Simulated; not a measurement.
# NdSe2Cs, a composed functional: a self-consistent calculation at fixed positions

Program: an electronic-structure code (development build), plane waves with its own PAW datasets. The cell is a known structure type with other elements put in, at an estimated volume. It was generated, and needn't be a real material.

## Input

Lengths are in Å, energies in eV and positions fractional. Keys for the starting density, mixing and convergence are left out.

```yaml
crystal:
  lattice:
    - [2.174581, 3.766484, 0.0]
    - [-2.174581, 3.766484, 0.0]
    - [-2.174581, 1.255491, 7.913659]
  atoms:
    - { symbol: Nd, position: [0.5, 0.0, 0.5] }
    - { symbol: Se, position: [0.2327, 0.5346, 0.6981] }
    - { symbol: Se, position: [0.7673, 0.4654, 0.3019] }
    - { symbol: Cs, position: [0.0, 0.0, 0.0] }
kpoints:
  mp_grid: { grid: [5, 5, 3], shift: [0.0, 0.5, 0.0] }
magnetization:
  spin_polarized: false
scf:
  occupations: { method: methfessel_paxton, width: 0.1918 }
  lower_state_search: "off"
hamiltonian:
  pseudopotentials: { kind: paw }
  xc: { exchange: { pbe: 0.43, b88: 0.57 }, correlation: lyp }
basis:
  ecutwfc: 420
```

## Result

- Free energy: -23974.6724 eV per cell, -5993.6681 eV per atom (its zero depends on the PAW datasets)
- Energy extrapolated to zero smearing: -23974.6518 eV per cell
- Valence electrons: 55
- k-points at the start of the run: 24
- Spin: not polarised

Electrons near each atom are the smooth valence density's integral over a sphere (radii in Å: Nd 1.40, Se 1.40, Cs 1.40). The spheres may overlap, only waves up to 11 Å⁻¹ are summed, and the values aren't ionic charges.

| Atom | Electrons |
|---|---|
| Nd 1 | 11.47 |
| Se 2 | 15.13 |
| Se 3 | 15.13 |
| Cs 4 | 6.71 |

Long-wave Fourier components of the smooth valence density, as its integral over the cell times exp(-iG·r), in electrons:

| h k l | d, Å | Re | Im |
|---|---|---|---|
| 0 0 1 | 7.914 | -14.5 | 0.00 |
| 0 0 2 | 3.957 | -7.04 | 0.00 |
| 0 1 1 | 3.720 | -1.17 | 0.00 |
| 1 0 0 | 3.720 | -1.17 | 0.00 |
| 1 1 0 | 3.720 | -1.17 | 0.00 |
| 0 1 0 | 3.590 | -11.8 | 0.00 |
| 1 0 -1 | 3.590 | -11.8 | 0.00 |
| 1 1 1 | 3.590 | -11.8 | 0.00 |
| 1 1 -1 | 3.180 | 31.1 | 0.00 |
| 0 1 2 | 3.180 | 31.1 | 0.00 |
| 1 0 1 | 3.180 | 31.1 | 0.00 |
| 0 1 -1 | 2.951 | 7.67 | 0.00 |
| 1 0 -2 | 2.951 | 7.67 | 0.00 |
| 1 1 2 | 2.951 | 7.67 | 0.00 |

A later search on this cell and these settings reached a state 1.2 meV per atom lower, so the state above isn't the ground state.
